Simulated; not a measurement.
# SmSi2Os2, a composed functional: a self-consistent calculation at fixed positions

Program: an electronic-structure code (development build), plane waves with its own PAW datasets. The cell is a known structure type with other elements put in, at an estimated volume. It was generated, and needn't be a real material.

## Input

Lengths are in Å, energies in eV and positions fractional. Keys for the starting density, mixing and convergence are left out.

```yaml
crystal:
  lattice:
    - [0.0, 3.96801233, 0.0]
    - [3.96801233, 0.0, 0.0]
    - [1.98400616, 1.98400616, -5.29068277]
  atoms:
    - { symbol: Sm, position: [0.0, 0.0, 0.0] }
    - { symbol: Si, position: [0.372, 0.372, 0.256] }
    - { symbol: Si, position: [0.628, 0.628, 0.744] }
    - { symbol: Os, position: [0.75, 0.25, 0.5] }
    - { symbol: Os, position: [0.25, 0.75, 0.5] }
kpoints:
  mp_grid: { grid: [5, 5, 4], shift: [0.5, 0.5, 0.5] }
magnetization:
  spin_polarized: false
scf:
  occupations: { method: fermi_dirac }
  lower_state_search: "off"
hamiltonian:
  pseudopotentials: { kind: paw }
  xc:
    exchange: { pbe: { weight: 1.0, kappa: 1.015, mu: 0.1451 } }
    correlation: lda
basis:
  ecutwfc: 420
```

## Result

- Free energy: -32228.3607 eV per cell, -6445.6721 eV per atom (its zero depends on the PAW datasets)
- Energy extrapolated to zero smearing: -32227.9878 eV per cell
- Valence electrons: 56
- k-points at the start of the run: 30
- Spin: not polarised

Electrons near each atom are the smooth valence density's integral over a sphere (radii in Å: Sm 1.40, Si 1.40, Os 1.40). The spheres may overlap, only waves up to 11 Å⁻¹ are summed, and the values aren't ionic charges.

| Atom | Electrons |
|---|---|
| Sm 1 | 13.77 |
| Si 2 | 4.20 |
| Si 3 | 4.20 |
| Os 4 | 15.28 |
| Os 5 | 15.28 |

Long-wave Fourier components of the smooth valence density, as its integral over the cell times exp(-iG·r), in electrons:

| h k l | d, Å | Re | Im |
|---|---|---|---|
| 0 0 1 | 5.291 | -14.0 | 0.00 |
| 0 1 0 | 3.715 | 7.96 | 0.00 |
| 1 0 0 | 3.715 | 7.96 | 0.00 |
| 0 1 1 | 3.715 | 7.96 | 0.00 |
| 1 0 1 | 3.715 | 7.96 | 0.00 |
| 1 1 1 | 2.806 | -7.08 | 0.00 |
| 1 -1 0 | 2.806 | -7.08 | 0.00 |
| 0 0 2 | 2.645 | 21.7 | 0.00 |
| 0 1 2 | 2.636 | 8.68 | 0.00 |
| 0 1 -1 | 2.636 | 8.68 | 0.00 |
| 1 0 2 | 2.636 | 8.68 | 0.00 |
| 1 0 -1 | 2.636 | 8.68 | 0.00 |
| 1 1 0 | 2.479 | 21.4 | 0.00 |
| 1 1 2 | 2.479 | 21.4 | 0.00 |

This state isn't known to be the ground state.
